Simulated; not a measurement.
# Ca12O12, LDA +U: a self-consistent calculation at fixed positions

Program: an electronic-structure code (development build), plane waves with its own PAW datasets. The cell is a crystal's, with a point defect. It was generated, and needn't be a real material.

## Input

Lengths are in Å, energies in eV and positions fractional. Keys for the starting density, mixing and convergence are left out.

```yaml
crystal:
  lattice:
    - [0.0, 4.83982929, 4.83982929]
    - [4.83982929, 0.0, 4.83982929]
    - [7.25974394, 7.25974394, 0.0]
  atoms:
    - { symbol: Ca, position: [0.0, 0.0, 0.0] }
    - { symbol: Ca, position: [0.0, 0.0, 0.333333333] }
    - { symbol: Ca, position: [0.007275909, 0.007275909, 0.66181606] }
    - { symbol: Ca, position: [0.007275909, 0.492724091, 0.004850606] }
    - { symbol: Ca, position: [0.0, 0.5, 0.333333333] }
    - { symbol: Ca, position: [0.007275909, 0.492724091, 0.66181606] }
    - { symbol: Ca, position: [0.492724091, 0.007275909, 0.004850606] }
    - { symbol: Ca, position: [0.5, 0.0, 0.333333333] }
    - { symbol: Ca, position: [0.492724091, 0.007275909, 0.66181606] }
    - { symbol: Ca, position: [0.492724091, 0.492724091, 0.004850606] }
    - { symbol: Ca, position: [0.5, 0.5, 0.333333333] }
    - { symbol: Ca, position: [0.5, 0.5, 0.666666667] }
    - { symbol: O, position: [0.25, 0.25, 0.166666667] }
    - { symbol: O, position: [0.25, 0.25, 0.5] }
    - { symbol: O, position: [0.25, 0.25, 0.833333333] }
    - { symbol: O, position: [0.25, 0.75, 0.166666667] }
    - { symbol: O, position: [0.25, 0.75, 0.5] }
    - { symbol: O, position: [0.25, 0.75, 0.833333333] }
    - { symbol: O, position: [0.75, 0.25, 0.166666667] }
    - { symbol: O, position: [0.75, 0.25, 0.5] }
    - { symbol: O, position: [0.75, 0.25, 0.833333333] }
    - { symbol: O, position: [0.75, 0.75, 0.166666667] }
    - { symbol: O, position: [0.75, 0.75, 0.5] }
    - { symbol: O, position: [0.75, 0.75, 0.833333333], spin: 1.0 }
kpoints:
  mp_grid: { grid: [3, 3, 2], shift: [0.0, 0.0, 0.5] }
magnetization:
  spin_polarized: true
scf:
  occupations: { method: fermi_dirac, width: 0.0753 }
hamiltonian:
  pseudopotentials: { kind: paw }
  xc: lda
  hubbard:
    projectors: all-electron-ortho-atomic
    sites: [{ species: O, l: p, u_eff: 9.0 }]
basis:
  ecutwfc: 420
total_charge: 1
```

## Result

- Free energy: -27960.6671 eV per cell, -1165.0278 eV per atom (its zero depends on the PAW datasets)
- Energy extrapolated to zero smearing: -27960.6671 eV per cell
- Valence electrons: 191
- k-points at the start of the run: 6
- Spin: collinear
- Total spin moment of the cell: about 1.0 μB

Electrons near each atom are the smooth valence density's integral over a sphere (radii in Å: Ca 1.40, O 0.95). The spheres may overlap, only waves up to 11 Å⁻¹ are summed, and the values aren't ionic charges. The spin moments are the program's own, from other spheres that don't overlap.

| Atom | Electrons | Spin moment, μB |
|---|---|---|
| Ca 1 | 8.56 | 0.00 |
| Ca 2 | 8.56 | 0.00 |
| Ca 3 | 8.56 | 0.00 |
| Ca 4 | 8.56 | 0.00 |
| Ca 5 | 8.55 | 0.00 |
| Ca 6 | 8.56 | 0.00 |
| Ca 7 | 8.56 | 0.00 |
| Ca 8 | 8.55 | 0.00 |
| Ca 9 | 8.56 | 0.00 |
| Ca 10 | 8.56 | 0.00 |
| Ca 11 | 8.56 | 0.00 |
| Ca 12 | 8.56 | 0.00 |
| O 13 | 5.75 | 0.00 |
| O 14 | 5.75 | 0.00 |
| O 15 | 5.73 | 0.00 |
| O 16 | 5.73 | 0.00 |
| O 17 | 5.73 | 0.00 |
| O 18 | 5.73 | 0.00 |
| O 19 | 5.73 | 0.00 |
| O 20 | 5.73 | 0.00 |
| O 21 | 5.73 | 0.00 |
| O 22 | 5.73 | 0.00 |
| O 23 | 5.73 | 0.00 |
| O 24 | 5.46 | 0.88 |

Long-wave Fourier components of the smooth valence density, as its integral over the cell times exp(-iG·r), in electrons:

| h k l | d, Å | Re | Im |
|---|---|---|---|
| 0 0 1 | 8.383 | -0.85 | -1.47 |
| 1 1 1 | 5.928 | 1.04 | 1.80 |
| 0 1 1 | 5.589 | 1.07 | -0.62 |
| 1 0 1 | 5.589 | 1.07 | -0.62 |
| 0 1 0 | 5.589 | 0.00 | -2.54 |
| 1 0 0 | 5.589 | 0.00 | -2.54 |
| 1 1 2 | 4.840 | -1.15 | 2.00 |
| 1 1 0 | 4.840 | 0.42 | 0.00 |
| 0 0 2 | 4.191 | 1.23 | -2.12 |
| 0 1 2 | 4.066 | -0.16 | -0.09 |
| 1 0 2 | 4.066 | -0.16 | -0.09 |
| 0 1 -1 | 4.066 | -1.24 | -0.71 |
| 1 0 -1 | 4.066 | -1.24 | -0.71 |
| 1 1 3 | 3.422 | -0.11 | 0.00 |

This state isn't known to be the ground state.
